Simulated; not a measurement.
# Pb2V6, a composed functional: a self-consistent calculation at fixed positions

Program: an electronic-structure code (development build), plane waves with its own PAW datasets. The cell is strained, with displaced atoms. It was generated, and needn't be a real material.

## Input

Lengths are in Å, energies in eV and positions fractional. Keys for the starting density, mixing and convergence are left out.

```yaml
crystal:
  lattice:
    - [5.087317, -0.043127, -0.043273]
    - [-0.043127, 5.100696, 0.029335]
    - [-0.043273, 0.029335, 5.080674]
  atoms:
    - { symbol: Pb, position: [0.982577, 0.007569, 0.994097] }
    - { symbol: Pb, position: [0.512596, 0.520851, 0.509835] }
    - { symbol: V, position: [0.247879, 0.996881, 0.520143] }
    - { symbol: V, position: [0.519745, 0.751573, 0.993484] }
    - { symbol: V, position: [0.753353, 0.006628, 0.483999] }
    - { symbol: V, position: [0.500165, 0.24362, 0.000405] }
    - { symbol: V, position: [0.983795, 0.53479, 0.756252] }
    - { symbol: V, position: [0.025986, 0.490438, 0.242941] }
kpoints:
  mp_grid: { grid: [4, 4, 4], shift: [0.0, 0.0, 0.5] }
magnetization:
  spin_polarized: false
scf:
  occupations: { method: fermi_dirac }
  lower_state_search: "off"
hamiltonian:
  pseudopotentials: { kind: paw }
  xc:
    exchange: { pbe: { weight: 1.0, kappa: 0.955, mu: 0.1849 } }
    correlation: lda
basis:
  ecutwfc: 420
```

## Result

- Free energy: -41451.8452 eV per cell, -5181.4806 eV per atom (its zero depends on the PAW datasets)
- Energy extrapolated to zero smearing: -41451.6786 eV per cell
- Valence electrons: 106
- k-points at the start of the run: 32
- Spin: not polarised

Electrons near each atom are the smooth valence density's integral over a sphere (radii in Å: Pb 1.40, V 1.40). The spheres may overlap, only waves up to 11 Å⁻¹ are summed, and the values aren't ionic charges.

| Atom | Electrons |
|---|---|
| Pb 1 | 12.51 |
| Pb 2 | 12.47 |
| V 3 | 12.19 |
| V 4 | 12.26 |
| V 5 | 12.24 |
| V 6 | 12.19 |
| V 7 | 12.26 |
| V 8 | 12.18 |

Long-wave Fourier components of the smooth valence density, as the integral over the cell of the density times exp(-iG·r), in electrons:

| h k l | d, Å | Re | Im |
|---|---|---|---|
| 0 1 0 | 5.100 | 0.91 | 2.42 |
| 1 0 0 | 5.086 | 0.23 | 2.78 |
| 0 0 1 | 5.080 | 1.08 | 1.80 |
| 1 -1 0 | 3.632 | -0.05 | 0.93 |
| 1 0 -1 | 3.625 | -0.17 | 1.91 |
| 0 1 1 | 3.620 | -4.59 | -1.09 |
| 0 1 -1 | 3.579 | 1.74 | -1.55 |
| 1 1 0 | 3.571 | -1.98 | 0.84 |
| 1 0 1 | 3.564 | -1.20 | 0.89 |
| 1 -1 -1 | 2.983 | -5.94 | -0.31 |
| 1 1 -1 | 2.927 | -4.98 | 1.46 |
| 1 -1 1 | 2.927 | 5.98 | 1.66 |
| 1 1 1 | 2.916 | -0.57 | 2.76 |
| 0 2 0 | 2.550 | 26.2 | -5.19 |

This state isn't known to be the ground state.
